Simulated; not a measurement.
# Ge2Ni2Ho, r2SCAN: a self-consistent calculation at fixed positions

Program: an electronic-structure code (development build), plane waves with its own PAW datasets. The cell is a slab in vacuum. It was generated, and needn't be a real material.

## Input

Lengths are in Å, energies in eV and positions fractional. Keys for the starting density, mixing and convergence are left out.

```yaml
crystal:
  lattice:
    - [3.944599, 0.0, 0.0]
    - [-0.042576, -3.968085, 0.0]
    - [0.0, 0.0, 20.5597678]
  atoms:
    - { symbol: Ge, position: [0.651207, 0.678527, 0.52547606] }
    - { symbol: Ge, position: [0.702619, 0.734125, 0.41342879] }
    - { symbol: Ni, position: [0.635991, 0.18577, 0.5841888] }
    - { symbol: Ni, position: [0.169765, 0.747101, 0.58657121] }
    - { symbol: Ho, position: [0.126297, 0.162981, 0.46971422] }
kpoints:
  mp_grid: { grid: [5, 5, 1], shift: [0.0, 0.0, 0.0] }
magnetization:
  spin_polarized: false
scf:
  occupations: { method: fermi_dirac }
  lower_state_search: standard
hamiltonian:
  pseudopotentials: { kind: paw }
  xc: r2scan
efield:
  axis: 3
  dipole_correction: true
basis:
  ecutwfc: 500
```

## Result

- Free energy: -31623.0982 eV per cell, -6324.6196 eV per atom (its zero depends on the PAW datasets)
- Energy extrapolated to zero smearing: -31622.8695 eV per cell
- Valence electrons: 85
- k-points at the start of the run: 13
- Spin: not polarised

Electrons near each atom are the smooth valence density's integral over a sphere (radii in Å: Ge 1.40, Ni 1.38, Ho 1.40). The spheres may overlap, only waves up to 11 Å⁻¹ are summed, and the values aren't ionic charges.

| Atom | Electrons |
|---|---|
| Ge 1 | 13.49 |
| Ge 2 | 12.98 |
| Ni 3 | 17.52 |
| Ni 4 | 17.49 |
| Ho 5 | 18.96 |

Long-wave Fourier components of the smooth valence density, as its integral over the cell times exp(-iG·r), in electrons:

| h k l | d, Å | Re | Im |
|---|---|---|---|
| 0 0 1 | 20.560 | -76.6 | 9.37 |
| 0 0 2 | 10.280 | 54.3 | -15.7 |
| 0 0 3 | 6.853 | -25.3 | 16.8 |
| 0 0 4 | 5.140 | -1.98 | -12.5 |
| 0 0 5 | 4.112 | 20.5 | 4.11 |
| 0 1 0 | 3.968 | 8.04 | 8.76 |
| 1 0 0 | 3.944 | -1.23 | 6.53 |
| 0 1 1 | 3.896 | -6.50 | -5.84 |
| 0 1 -1 | 3.896 | -8.08 | -8.10 |
| 1 0 1 | 3.874 | 3.62 | -8.05 |
| 1 0 -1 | 3.874 | -2.45 | -2.77 |
| 0 1 2 | 3.702 | 4.85 | 0.89 |
| 0 1 -2 | 3.702 | 5.65 | 3.66 |
| 1 0 2 | 3.683 | -3.02 | 7.72 |

This state isn't known to be the ground state.
